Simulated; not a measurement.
# VF6Cs2Tl, LDA +U: a self-consistent calculation at fixed positions

Program: an electronic-structure code (development build), plane waves with its own PAW datasets. The cell is disordered. It was generated, and needn't be a real material.

## Input

Lengths are in Å, energies in eV and positions fractional. Keys for the starting density, mixing and convergence are left out.

```yaml
crystal:
  lattice:
    - [6.020918, -0.386414, -1.133759]
    - [0.067064, 5.995356, -0.317253]
    - [-0.515905, 0.065662, 5.567288]
  atoms:
    - { symbol: V, position: [0.438109, 0.147521, 0.41158] }
    - { symbol: F, position: [0.780262, 0.973187, 0.356461] }
    - { symbol: F, position: [0.167845, 0.764024, 0.083488] }
    - { symbol: F, position: [0.806821, 0.2703, 0.447198] }
    - { symbol: F, position: [0.736425, 0.832929, 0.600883] }
    - { symbol: F, position: [0.05228, 0.967962, 0.243109] }
    - { symbol: F, position: [0.614826, 0.971541, 0.055084] }
    - { symbol: Cs, position: [0.830867, 0.385543, 0.957228] }
    - { symbol: Cs, position: [0.252603, 0.646758, 0.592015] }
    - { symbol: Tl, position: [0.30276, 0.157069, 0.883699] }
kpoints:
  mp_grid: { grid: [3, 3, 4], shift: [0.0, 0.0, 0.5] }
magnetization:
  spin_polarized: false
scf:
  occupations: { method: fermi_dirac }
  lower_state_search: "off"
hamiltonian:
  pseudopotentials: { kind: paw }
  xc: lda
  hubbard:
    projectors: all-electron-ortho-atomic
    sites: [{ species: V, l: d, u_eff: 1.38 }]
basis:
  ecutwfc: 420
```

## Result

- Free energy: -29767.4177 eV per cell, -2976.7418 eV per atom (its zero depends on the PAW datasets)
- Energy extrapolated to zero smearing: -29767.2535 eV per cell
- Valence electrons: 86
- k-points at the start of the run: 18
- Spin: not polarised

Electrons near each atom are the smooth valence density's integral over a sphere (radii in Å: V 1.40, F 0.96, Cs 1.40, Tl 1.40). The spheres may overlap, only waves up to 11 Å⁻¹ are summed, and the values aren't ionic charges.

| Atom | Electrons |
|---|---|
| V 1 | 11.53 |
| F 2 | 6.57 |
| F 3 | 6.61 |
| F 4 | 6.63 |
| F 5 | 6.55 |
| F 6 | 6.56 |
| F 7 | 6.62 |
| Cs 8 | 6.69 |
| Cs 9 | 6.68 |
| Tl 10 | 11.31 |

Eigenvalues of the Hubbard occupation matrices (for one spin):

- V 1 3d: 0.10 0.14 0.27 0.45 0.81

Long-wave Fourier components of the smooth valence density, as its integral over the cell times exp(-iG·r), in electrons:

| h k l | d, Å | Re | Im |
|---|---|---|---|
| 0 1 0 | 5.989 | 26.3 | -7.62 |
| 1 0 0 | 5.893 | -3.13 | 0.59 |
| 0 0 1 | 5.367 | -4.06 | -9.20 |
| 1 0 -1 | 4.664 | -0.81 | -5.56 |
| 1 -1 0 | 4.323 | -8.08 | -6.73 |
| 0 1 -1 | 4.113 | -1.30 | 15.4 |
| 1 1 0 | 4.088 | -5.85 | 11.6 |
| 0 1 1 | 3.891 | -1.36 | -10.4 |
| 1 1 -1 | 3.687 | -9.03 | 1.65 |
| 1 -1 -1 | 3.672 | -0.72 | -10.3 |
| 1 0 1 | 3.513 | 7.51 | -14.5 |
| 1 -1 1 | 3.127 | -4.24 | -2.08 |
| 0 2 0 | 2.995 | -4.01 | -1.43 |
| 2 0 -1 | 2.951 | 6.24 | -2.85 |

This state isn't known to be the ground state.
